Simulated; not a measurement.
# Hf2V4, ωPBEh: a self-consistent calculation at fixed positions

Program: an electronic-structure code (development build), plane waves with its own PAW datasets. The cell is strained, with displaced atoms. It was generated, and needn't be a real material.

## Input

Lengths are in Å, energies in eV and positions fractional. Keys for the starting density, mixing and convergence are left out.

```yaml
crystal:
  lattice:
    - [0.014809, 3.767621, 3.799923]
    - [3.754643, 0.020692, 3.79404]
    - [3.753359, 3.760453, 0.021976]
  atoms:
    - { symbol: Hf, position: [0.963706, 0.004616, 0.963042] }
    - { symbol: Hf, position: [0.242546, 0.289241, 0.258988] }
    - { symbol: V, position: [0.551945, 0.6796, 0.6123] }
    - { symbol: V, position: [0.080559, 0.621264, 0.688016] }
    - { symbol: V, position: [0.641113, 0.62485, 0.131241] }
    - { symbol: V, position: [0.620444, 0.182857, 0.57825] }
kpoints:
  mp_grid: { grid: [3, 3, 3], shift: [0, 0, 0] }
magnetization:
  spin_polarized: false
scf:
  occupations: { method: fermi_dirac }
hamiltonian:
  pseudopotentials: { kind: paw }
  xc: wpbeh
basis:
  ecutwfc: 420
```

## Result

The hybrid ran on the mesh above. Its free energy and density were then corrected to a 4×4×4 mesh, by adding the change that a PBE run showed between the two meshes.

- Free energy: -43070.1326 eV per cell, -7178.3554 eV per atom (its zero depends on the PAW datasets)
- Valence electrons: 104
- k-points at the start of the run: 14
- Spin: not polarised

Electrons near each atom are the smooth valence density's integral over a sphere (radii in Å: Hf 1.40, V 1.40). The spheres may overlap, only waves up to 11 Å⁻¹ are summed, and the values aren't ionic charges.

| Atom | Electrons |
|---|---|
| Hf 1 | 23.92 |
| Hf 2 | 23.88 |
| V 3 | 12.31 |
| V 4 | 12.36 |
| V 5 | 12.42 |
| V 6 | 12.30 |

Long-wave Fourier components of the smooth valence density, as its integral over the cell times exp(-iG·r), in electrons:

| h k l | d, Å | Re | Im |
|---|---|---|---|
| 1 1 1 | 4.366 | 6.35 | 18.0 |
| 1 0 0 | 4.343 | 6.68 | -2.82 |
| 0 1 0 | 4.334 | 0.87 | -6.67 |
| 0 0 1 | 4.332 | 5.40 | -2.60 |
| 1 1 0 | 3.786 | 0.47 | 6.99 |
| 1 0 1 | 3.754 | 8.57 | 10.7 |
| 0 1 1 | 3.747 | -4.55 | 10.9 |
| 2 1 1 | 2.675 | 29.7 | -1.44 |
| 1 2 1 | 2.669 | 29.2 | 1.04 |
| 1 0 -1 | 2.657 | 32.5 | -1.86 |
| 1 1 2 | 2.656 | 26.8 | 2.51 |
| 0 1 -1 | 2.656 | 31.1 | -2.83 |
| 1 -1 0 | 2.647 | 28.9 | 8.39 |
| 2 2 1 | 2.287 | 15.6 | -11.2 |

This state isn't known to be the ground state.
